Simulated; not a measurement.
# B4Co6Hf2, PBEsol: a self-consistent calculation at fixed positions

Program: an electronic-structure code (development build), plane waves with its own PAW datasets. The cell is a slab in vacuum. It was generated, and needn't be a real material.

## Input

Lengths are in Å, energies in eV and positions fractional. Keys for the starting density, mixing and convergence are left out.

```yaml
crystal:
  lattice:
    - [4.870577, 0.0, 0.0]
    - [-2.424965, 5.181008, 0.0]
    - [0.0, 0.0, 16.542085]
  atoms:
    - { symbol: B, position: [0.239869, 0.544276, 0.073178] }
    - { symbol: B, position: [0.080112, 0.172488, 0.233085] }
    - { symbol: B, position: [0.663869, 0.284198, 0.023956] }
    - { symbol: B, position: [0.466637, 0.949366, 0.176082] }
    - { symbol: Co, position: [0.385862, 0.896769, 0.041465] }
    - { symbol: Co, position: [0.2663, 0.510186, 0.20053] }
    - { symbol: Co, position: [0.837712, 0.207149, 0.126642] }
    - { symbol: Co, position: [0.693312, 0.846706, 0.256863] }
    - { symbol: Co, position: [0.393585, 0.239487, 0.126192] }
    - { symbol: Co, position: [0.16489, 0.863806, 0.277252] }
    - { symbol: Hf, position: [0.866394, 0.714068, 0.122965] }
    - { symbol: Hf, position: [0.66206, 0.347137, 0.283851] }
kpoints:
  mp_grid: { grid: [4, 4, 1], shift: [0.0, 0.5, 0.0] }
magnetization:
  spin_polarized: false
scf:
  occupations: { method: fermi_dirac }
  lower_state_search: "off"
hamiltonian:
  pseudopotentials: { kind: paw }
  xc: pbesol
basis:
  ecutwfc: 420
```

## Result

- Free energy: -62359.1437 eV per cell, -5196.5953 eV per atom (its zero depends on the PAW datasets)
- Energy extrapolated to zero smearing: -62358.9601 eV per cell
- Valence electrons: 166
- k-points at the start of the run: 8
- Spin: not polarised

Electrons near each atom are the smooth valence density's integral over a sphere (radii in Å: B 1.15, Co 1.39, Hf 1.40). The spheres may overlap, only waves up to 11 Å⁻¹ are summed, and the values aren't ionic charges.

| Atom | Electrons |
|---|---|
| B 1 | 2.71 |
| B 2 | 3.06 |
| B 3 | 2.51 |
| B 4 | 3.07 |
| Co 5 | 16.93 |
| Co 6 | 17.42 |
| Co 7 | 17.39 |
| Co 8 | 17.16 |
| Co 9 | 17.40 |
| Co 10 | 16.82 |
| Hf 11 | 23.92 |
| Hf 12 | 23.74 |

Long-wave Fourier components of the smooth valence density, as its integral over the cell times exp(-iG·r), in electrons:

| h k l | d, Å | Re | Im |
|---|---|---|---|
| 0 0 1 | 16.542 | 61.4 | -128 |
| 0 0 2 | 8.271 | -52.9 | -63.2 |
| 0 0 3 | 5.514 | -16.9 | 6.91 |
| 0 1 0 | 5.181 | 3.61 | 4.92 |
| 0 1 1 | 4.944 | 7.96 | 6.29 |
| 0 1 -1 | 4.944 | 4.29 | 0.28 |
| 1 0 0 | 4.411 | -12.0 | 12.1 |
| 1 -1 0 | 4.404 | -10.5 | -24.0 |
| 0 1 2 | 4.391 | 10.6 | 2.60 |
| 0 1 -2 | 4.391 | 12.7 | -0.48 |
| 1 0 1 | 4.262 | 9.46 | 3.01 |
| 1 0 -1 | 4.262 | -17.6 | -8.42 |
| 1 -1 1 | 4.256 | -24.5 | -2.43 |
| 1 -1 -1 | 4.256 | 10.5 | -4.27 |

This state isn't known to be the ground state.
